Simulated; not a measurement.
# AlB2Be2, PBE: a self-consistent calculation at fixed positions

Program: an electronic-structure code (development build), plane waves with its own PAW datasets. The cell is a known structure type with other elements put in, then strained and with its atoms displaced. It was generated, and needn't be a real material.

## Input

Lengths are in Å, energies in eV and positions fractional. Keys for the starting density, mixing and convergence are left out.

```yaml
crystal:
  lattice:
    - [2.725213, -0.022783, 0.01725]
    - [1.405831, -5.081459, -0.041149]
    - [-0.017073, -0.025965, -2.654449]
  atoms:
    - { symbol: Al, position: [0.003308, 0.996933, 0.998642] }
    - { symbol: B, position: [0.188759, 0.605047, 0.995091] }
    - { symbol: B, position: [0.796343, 0.425012, 0.994203] }
    - { symbol: Be, position: [0.371156, 0.300426, 0.497749] }
    - { symbol: Be, position: [0.630628, 0.709264, 0.514848] }
kpoints:
  mp_grid: { grid: [7, 4, 7], shift: [0.5, 0.0, 0.0] }
magnetization:
  spin_polarized: false
scf:
  occupations: { method: fermi_dirac }
  lower_state_search: "off"
hamiltonian:
  pseudopotentials: { kind: paw }
  xc: pbe
basis:
  ecutwfc: 420
```

## Result

- Free energy: -1032.5606 eV per cell, -206.5121 eV per atom (its zero depends on the PAW datasets)
- Energy extrapolated to zero smearing: -1032.5476 eV per cell
- Valence electrons: 13
- k-points at the start of the run: 99
- Spin: not polarised

Electrons near each atom are the smooth valence density's integral over a sphere (radii in Å: Al 1.40, B 1.15, Be 1.31). The spheres may overlap, only waves up to 11 Å⁻¹ are summed, and the values aren't ionic charges.

| Atom | Electrons |
|---|---|
| Al 1 | 2.99 |
| B 2 | 3.80 |
| B 3 | 3.72 |
| Be 4 | 2.86 |
| Be 5 | 3.11 |

Long-wave Fourier components of the smooth valence density, as its integral over the cell times exp(-iG·r), in electrons:

| h k l | d, Å | Re | Im |
|---|---|---|---|
| 0 1 0 | 5.069 | -2.93 | 0.45 |
| 0 0 1 | 2.654 | 1.88 | 0.14 |
| 1 1 0 | 2.643 | 0.42 | -0.01 |
| 1 0 0 | 2.620 | 0.50 | 0.04 |
| 0 2 0 | 2.534 | 0.47 | -0.15 |
| 0 1 1 | 2.370 | -1.44 | 0.09 |
| 0 1 -1 | 2.332 | -1.32 | 0.23 |
| 1 2 0 | 2.139 | -0.84 | 0.14 |
| 1 -1 0 | 2.104 | -0.99 | -0.17 |
| 1 0 -1 | 1.881 | 0.27 | -0.01 |
| 1 1 -1 | 1.880 | 0.10 | 0.01 |
| 1 1 1 | 1.866 | 0.10 | 0.02 |
| 0 2 1 | 1.851 | 0.20 | -0.07 |
| 1 0 1 | 1.848 | 0.18 | 0.00 |

This state isn't known to be the ground state.
